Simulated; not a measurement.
# Tl6As2S6, PBE: a self-consistent calculation at fixed positions

Program: an electronic-structure code (development build), plane waves with its own PAW datasets. The cell is a slab in vacuum. It was generated, and needn't be a real material.

## Input

Lengths are in Å, energies in eV and positions fractional. Keys for the starting density, mixing and convergence are left out.

```yaml
crystal:
  lattice:
    - [6.699258, 0.0, 0.0]
    - [2.43412, -5.503638, 0.0]
    - [0.0, 0.0, 21.247537]
  atoms:
    - { symbol: Tl, position: [0.554195, 0.421948, 0.192665] }
    - { symbol: Tl, position: [0.104032, 0.905049, 0.406932] }
    - { symbol: Tl, position: [0.559438, 0.435748, 0.027239] }
    - { symbol: Tl, position: [0.100047, 0.90654, 0.241542] }
    - { symbol: Tl, position: [0.764671, 0.851462, 0.108703] }
    - { symbol: Tl, position: [0.295544, 0.33124, 0.318171] }
    - { symbol: As, position: [0.216109, 0.220963, 0.104857] }
    - { symbol: As, position: [0.748037, 0.742093, 0.325882] }
    - { symbol: S, position: [0.01405, 0.42012, 0.184561] }
    - { symbol: S, position: [0.550738, 0.920272, 0.401444] }
    - { symbol: S, position: [0.000205, 0.441022, 0.030847] }
    - { symbol: S, position: [0.527326, 0.911213, 0.2443] }
    - { symbol: S, position: [0.181208, 0.885334, 0.105821] }
    - { symbol: S, position: [0.751792, 0.339232, 0.322226] }
kpoints:
  mp_grid: { grid: [3, 3, 1], shift: [0.0, 0.0, 0.0] }
magnetization:
  spin_polarized: false
scf:
  occupations: { method: fermi_dirac }
  lower_state_search: "off"
hamiltonian:
  pseudopotentials: { kind: paw }
  xc: pbe
basis:
  ecutwfc: 420
```

## Result

- Free energy: -83791.8007 eV per cell, -5985.1286 eV per atom (its zero depends on the PAW datasets)
- Energy extrapolated to zero smearing: -83791.7973 eV per cell
- Valence electrons: 144
- k-points at the start of the run: 5
- Spin: not polarised

Electrons near each atom are the smooth valence density's integral over a sphere (radii in Å: Tl 1.40, As 1.40, S 1.32). The spheres may overlap, only waves up to 11 Å⁻¹ are summed, and the values aren't ionic charges.

| Atom | Electrons |
|---|---|
| Tl 1 | 11.18 |
| Tl 2 | 11.13 |
| Tl 3 | 11.13 |
| Tl 4 | 11.21 |
| Tl 5 | 11.22 |
| Tl 6 | 11.21 |
| As 7 | 14.48 |
| As 8 | 14.30 |
| S 9 | 5.35 |
| S 10 | 5.43 |
| S 11 | 5.35 |
| S 12 | 5.35 |
| S 13 | 5.40 |
| S 14 | 5.19 |

Long-wave Fourier components of the smooth valence density, as its integral over the cell times exp(-iG·r), in electrons:

| h k l | d, Å | Re | Im |
|---|---|---|---|
| 0 0 1 | 21.247 | 22.3 | -101 |
| 0 0 2 | 10.624 | -19.9 | -9.51 |
| 0 0 3 | 7.082 | 17.3 | -22.4 |
| 1 0 0 | 6.127 | 0.16 | -2.22 |
| 1 0 1 | 5.887 | -5.07 | -1.59 |
| 1 0 -1 | 5.887 | -1.84 | 0.02 |
| 0 1 0 | 5.504 | 1.91 | 1.94 |
| 0 1 1 | 5.328 | -11.3 | -21.1 |
| 0 1 -1 | 5.328 | -19.5 | -11.2 |
| 0 0 4 | 5.312 | -15.6 | -21.2 |
| 1 0 2 | 5.307 | -5.19 | -1.86 |
| 1 0 -2 | 5.307 | 6.73 | -0.92 |
| 1 1 0 | 5.295 | -8.02 | -1.17 |
| 1 1 1 | 5.138 | -1.18 | 6.26 |

This state isn't known to be the ground state.
